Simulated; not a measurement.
# Ag2Cd4Ge2S8, r2SCAN: a self-consistent calculation at fixed positions

Program: an electronic-structure code (development build), plane waves with its own PAW datasets. The cell is a slab in vacuum. It was generated, and needn't be a real material.

## Input

Lengths are in Å, energies in eV and positions fractional. Keys for the starting density, mixing and convergence are left out.

```yaml
crystal:
  lattice:
    - [8.176765, 0.0, 0.0]
    - [-0.056664, -6.841835, 0.0]
    - [0.0, 0.0, 21.19694484]
  atoms:
    - { symbol: Ag, position: [0.997766, 0.337906, 0.4417735] }
    - { symbol: Ag, position: [0.498074, 0.665928, 0.59183456] }
    - { symbol: Cd, position: [0.75889, 0.821995, 0.44041414] }
    - { symbol: Cd, position: [0.759298, 0.169034, 0.59359466] }
    - { symbol: Cd, position: [0.251271, 0.825995, 0.44725997] }
    - { symbol: Cd, position: [0.258992, 0.15936, 0.59899882] }
    - { symbol: Ge, position: [0.495325, 0.32325, 0.44462689] }
    - { symbol: Ge, position: [0.016475, 0.657725, 0.59338763] }
    - { symbol: S, position: [0.732439, 0.179315, 0.40987897] }
    - { symbol: S, position: [0.775709, 0.797802, 0.55640156] }
    - { symbol: S, position: [0.264209, 0.167215, 0.40614345] }
    - { symbol: S, position: [0.246338, 0.834956, 0.5632399] }
    - { symbol: S, position: [0.999339, 0.655159, 0.40100119] }
    - { symbol: S, position: [0.507575, 0.317483, 0.54752793] }
    - { symbol: S, position: [0.512286, 0.641474, 0.40819371] }
    - { symbol: S, position: [0.005005, 0.359571, 0.55818078] }
kpoints:
  mp_grid: { grid: [3, 3, 1], shift: [0.5, 0.5, 0.0] }
magnetization:
  spin_polarized: false
scf:
  occupations: { method: methfessel_paxton, width: 0.0114 }
  lower_state_search: "off"
hamiltonian:
  pseudopotentials: { kind: paw }
  xc: r2scan
efield:
  axis: 3
  dipole_correction: true
  amplitude: 0.073
basis:
  ecutwfc: 500
```

## Result

- Free energy: -64136.0243 eV per cell, -4008.5015 eV per atom (its zero depends on the PAW datasets)
- Energy extrapolated to zero smearing: -64136.0243 eV per cell
- Valence electrons: 194
- k-points at the start of the run: 5
- Spin: not polarised

Electrons near each atom are the smooth valence density's integral over a sphere (radii in Å: Ag 1.40, Cd 1.40, Ge 1.40, S 1.32). The spheres may overlap, only waves up to 11 Å⁻¹ are summed, and the values aren't ionic charges.

| Atom | Electrons |
|---|---|
| Ag 1 | 18.16 |
| Ag 2 | 18.01 |
| Cd 3 | 18.85 |
| Cd 4 | 18.62 |
| Cd 5 | 18.76 |
| Cd 6 | 18.71 |
| Ge 7 | 13.16 |
| Ge 8 | 13.09 |
| S 9 | 5.31 |
| S 10 | 5.38 |
| S 11 | 5.29 |
| S 12 | 5.53 |
| S 13 | 5.36 |
| S 14 | 5.49 |
| S 15 | 5.32 |
| S 16 | 5.47 |

Long-wave Fourier components of the smooth valence density, as its integral over the cell times exp(-iG·r), in electrons:

| h k l | d, Å | Re | Im |
|---|---|---|---|
| 0 0 1 | 21.197 | -169 | 10.1 |
| 0 0 2 | 10.598 | 105 | -12.9 |
| 1 0 0 | 8.177 | 1.07 | -1.25 |
| 1 0 1 | 7.629 | 1.34 | -2.79 |
| 1 0 -1 | 7.629 | -3.49 | 4.40 |
| 0 0 3 | 7.066 | -24.2 | 4.53 |
| 0 1 0 | 6.842 | 1.79 | 0.97 |
| 0 1 1 | 6.511 | 3.23 | 0.42 |
| 0 1 -1 | 6.511 | -5.97 | -3.76 |
| 1 0 2 | 6.474 | -2.39 | 6.40 |
| 1 0 -2 | 6.474 | 4.63 | -6.06 |
| 0 1 2 | 5.748 | -7.19 | 0.47 |
| 0 1 -2 | 5.748 | 7.77 | 6.20 |
| 1 0 3 | 5.346 | 1.45 | -8.07 |

This state isn't known to be the ground state.
